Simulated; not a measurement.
# Ti2Cl6Cs2, PBEsol: a self-consistent calculation at fixed positions

Program: an electronic-structure code (development build), plane waves with its own PAW datasets. The cell is a known structure type with other elements put in, at an estimated volume. It was generated, and needn't be a real material.

## Input

Lengths are in Å, energies in eV and positions fractional. Keys for the starting density, mixing and convergence are left out.

```yaml
crystal:
  lattice:
    - [0.0, 5.14563047, 5.14563047]
    - [5.14563047, 0.0, 5.14563047]
    - [5.14563047, 5.14563047, 0.0]
  atoms:
    - { symbol: Ti, position: [0.0, 0.0, 0.0], spin: 2.0 }
    - { symbol: Ti, position: [0.5, 0.5, 0.5], spin: 2.0 }
    - { symbol: Cl, position: [0.75, 0.25, 0.25] }
    - { symbol: Cl, position: [0.25, 0.75, 0.75] }
    - { symbol: Cl, position: [0.25, 0.75, 0.25] }
    - { symbol: Cl, position: [0.75, 0.25, 0.75] }
    - { symbol: Cl, position: [0.25, 0.25, 0.75] }
    - { symbol: Cl, position: [0.75, 0.75, 0.25] }
    - { symbol: Cs, position: [0.25, 0.25, 0.25] }
    - { symbol: Cs, position: [0.75, 0.75, 0.75] }
kpoints:
  mp_grid: { grid: [3, 3, 3], shift: [0.0, 0.0, 0.0] }
magnetization:
  spin_polarized: true
scf:
  occupations: { method: fermi_dirac }
hamiltonian:
  pseudopotentials: { kind: paw }
  xc: pbesol
basis:
  ecutwfc: 420
```

## Result

- Free energy: -22500.5924 eV per cell, -2250.0592 eV per atom (its zero depends on the PAW datasets)
- Energy extrapolated to zero smearing: -22500.4761 eV per cell
- Valence electrons: 84
- k-points at the start of the run: 4
- Spin: collinear
- Total spin moment of the cell: about 4.0 μB

Electrons near each atom are the smooth valence density's integral over a sphere (radii in Å: Ti 1.40, Cl 1.28, Cs 1.40). The spheres may overlap, only waves up to 11 Å⁻¹ are summed, and the values aren't ionic charges. The spin moments are the program's own, from other spheres that don't overlap.

| Atom | Electrons | Spin moment, μB |
|---|---|---|
| Ti 1 | 10.69 | 1.51 |
| Ti 2 | 10.69 | 1.51 |
| Cl 3 | 6.23 | 0.01 |
| Cl 4 | 6.23 | 0.01 |
| Cl 5 | 6.23 | 0.01 |
| Cl 6 | 6.23 | 0.01 |
| Cl 7 | 6.23 | 0.01 |
| Cl 8 | 6.23 | 0.01 |
| Cs 9 | 6.69 | 0.00 |
| Cs 10 | 6.69 | 0.00 |

Long-wave Fourier components of the smooth valence density, as its integral over the cell times exp(-iG·r), in electrons:

| h k l | d, Å | Re | Im |
|---|---|---|---|
| 0 1 1 | 5.146 | 18.7 | 0.00 |
| 1 0 1 | 5.146 | 18.7 | 0.00 |
| 1 1 0 | 5.146 | 18.7 | 0.00 |
| 0 1 -1 | 3.639 | 16.0 | 0.00 |
| 1 0 -1 | 3.639 | 16.0 | 0.00 |
| 1 1 2 | 3.639 | 16.0 | 0.00 |
| 1 2 1 | 3.639 | 16.0 | 0.00 |
| 1 -1 0 | 3.639 | 16.0 | 0.00 |
| 2 1 1 | 3.639 | 16.0 | 0.00 |
| 0 0 2 | 2.971 | -12.1 | 0.00 |
| 0 2 0 | 2.971 | -12.1 | 0.00 |
| 2 0 0 | 2.971 | -12.1 | 0.00 |
| 2 2 2 | 2.971 | -12.1 | 0.00 |
| 0 2 2 | 2.573 | 33.1 | 0.00 |

This state isn't known to be the ground state.
